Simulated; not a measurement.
# O15In8Rb8, a composed functional: a self-consistent calculation at fixed positions

Program: an electronic-structure code (development build), plane waves with its own PAW datasets. The cell is a crystal's, with a point defect. It was generated, and needn't be a real material.

## Input

Lengths are in Å, energies in eV and positions fractional. Keys for the starting density, mixing and convergence are left out.

```yaml
crystal:
  lattice:
    - [-4.122107, 0.084849, 4.192815]
    - [4.227707, -8.42292, 4.128717]
    - [4.032746, 8.397656, 4.273151]
  atoms:
    - { symbol: O, position: [0.00332, 0.06482, 0.190201] }
    - { symbol: O, position: [0.008453, 0.556829, 0.689555] }
    - { symbol: O, position: [0.500467, 0.058761, 0.688181] }
    - { symbol: O, position: [0.246052, 0.068687, 0.43587] }
    - { symbol: O, position: [0.249229, 0.56369, 0.942661] }
    - { symbol: O, position: [0.748831, 0.071385, 0.943491] }
    - { symbol: O, position: [0.748839, 0.561019, 0.439967] }
    - { symbol: O, position: [0.251664, 0.056367, 0.933853] }
    - { symbol: O, position: [0.244316, 0.563433, 0.436475] }
    - { symbol: O, position: [0.75578, 0.064878, 0.436071] }
    - { symbol: O, position: [0.749571, 0.56367, 0.933619] }
    - { symbol: O, position: [0.0013, 0.310099, 0.438005] }
    - { symbol: O, position: [0.000421, 0.812386, 0.936863] }
    - { symbol: O, position: [0.492707, 0.311849, 0.935754] }
    - { symbol: O, position: [0.510073, 0.817568, 0.440923] }
    - { symbol: In, position: [0.001668, 0.003465, 0.99916] }
    - { symbol: In, position: [0.007149, 0.497321, 0.497112] }
    - { symbol: In, position: [0.504412, 0.998402, 0.499282] }
    - { symbol: In, position: [0.502515, 0.496948, 0.00317] }
    - { symbol: In, position: [0.001557, 0.125495, 0.375107] }
    - { symbol: In, position: [0.005021, 0.626076, 0.875222] }
    - { symbol: In, position: [0.500533, 0.121921, 0.876481] }
    - { symbol: In, position: [0.499855, 0.629467, 0.377485] }
    - { symbol: Rb, position: [0.993537, 0.252483, 0.75778] }
    - { symbol: Rb, position: [0.999771, 0.749707, 0.24861] }
    - { symbol: Rb, position: [0.502182, 0.244306, 0.248596] }
    - { symbol: Rb, position: [0.503161, 0.749354, 0.746357] }
    - { symbol: Rb, position: [0.994334, 0.372131, 0.11938] }
    - { symbol: Rb, position: [0.006324, 0.8754, 0.624598] }
    - { symbol: Rb, position: [0.493355, 0.374393, 0.626608] }
    - { symbol: Rb, position: [0.512571, 0.874881, 0.128512] }
kpoints:
  mp_grid: { grid: [3, 2, 2], shift: [0.5, 0.5, 0.0] }
magnetization:
  spin_polarized: false
scf:
  occupations: { method: cold, width: 0.0356 }
  lower_state_search: "off"
hamiltonian:
  pseudopotentials: { kind: paw }
  xc:
    exchange: { pbe: { weight: 1.0, kappa: 0.783, mu: 0.2174 } }
    correlation: pbe
basis:
  ecutwfc: 420
```

## Result

- Free energy: -79378.6250 eV per cell, -2560.6008 eV per atom (its zero depends on the PAW datasets)
- Energy extrapolated to zero smearing: -79378.6250 eV per cell
- Valence electrons: 266
- k-points at the start of the run: 6
- Spin: not polarised

Electrons near each atom are the smooth valence density's integral over a sphere (radii in Å: O 0.95, In 1.40, Rb 1.40). The spheres may overlap, only waves up to 11 Å⁻¹ are summed, and the values aren't ionic charges.

| Atom | Electrons |
|---|---|
| O 1 | 5.92 |
| O 2 | 5.90 |
| O 3 | 5.91 |
| O 4 | 5.88 |
| O 5 | 5.86 |
| O 6 | 5.91 |
| O 7 | 5.85 |
| O 8 | 6.00 |
| O 9 | 5.97 |
| O 10 | 5.97 |
| O 11 | 5.91 |
| O 12 | 5.93 |
| O 13 | 5.89 |
| O 14 | 5.90 |
| O 15 | 5.95 |
| In 16 | 13.36 |
| In 17 | 13.44 |
| In 18 | 13.35 |
| In 19 | 12.80 |
| In 20 | 13.86 |
| In 21 | 13.50 |
| In 22 | 13.51 |
| In 23 | 12.76 |
| Rb 24 | 7.45 |
| Rb 25 | 7.45 |
| Rb 26 | 7.45 |
| Rb 27 | 7.45 |
| Rb 28 | 7.46 |
| Rb 29 | 7.45 |
| Rb 30 | 7.45 |
| Rb 31 | 7.45 |

Long-wave Fourier components of the smooth valence density, as the integral over the cell of the density times exp(-iG·r), in electrons:

| h k l | d, Å | Re | Im |
|---|---|---|---|
| 0 1 0 | 9.669 | 6.14 | -3.12 |
| 0 0 1 | 9.627 | -1.83 | 5.11 |
| 0 1 -1 | 8.408 | 4.06 | 3.76 |
| 0 1 1 | 5.890 | -0.54 | -7.03 |
| 1 0 0 | 5.877 | 6.05 | -0.14 |
| 1 0 1 | 5.086 | 3.33 | -4.68 |
| 0 2 -1 | 5.071 | -3.48 | -3.56 |
| 0 1 -2 | 5.052 | -3.58 | 3.45 |
| 1 -1 0 | 5.028 | -5.85 | 0.06 |
| 1 1 0 | 5.017 | -5.65 | 2.13 |
| 1 0 -1 | 4.950 | 1.25 | 5.61 |
| 1 -1 1 | 4.883 | 42.1 | -44.9 |
| 0 2 0 | 4.835 | 42.2 | -43.1 |
| 0 0 2 | 4.814 | 51.1 | 50.9 |

This state isn't known to be the ground state.
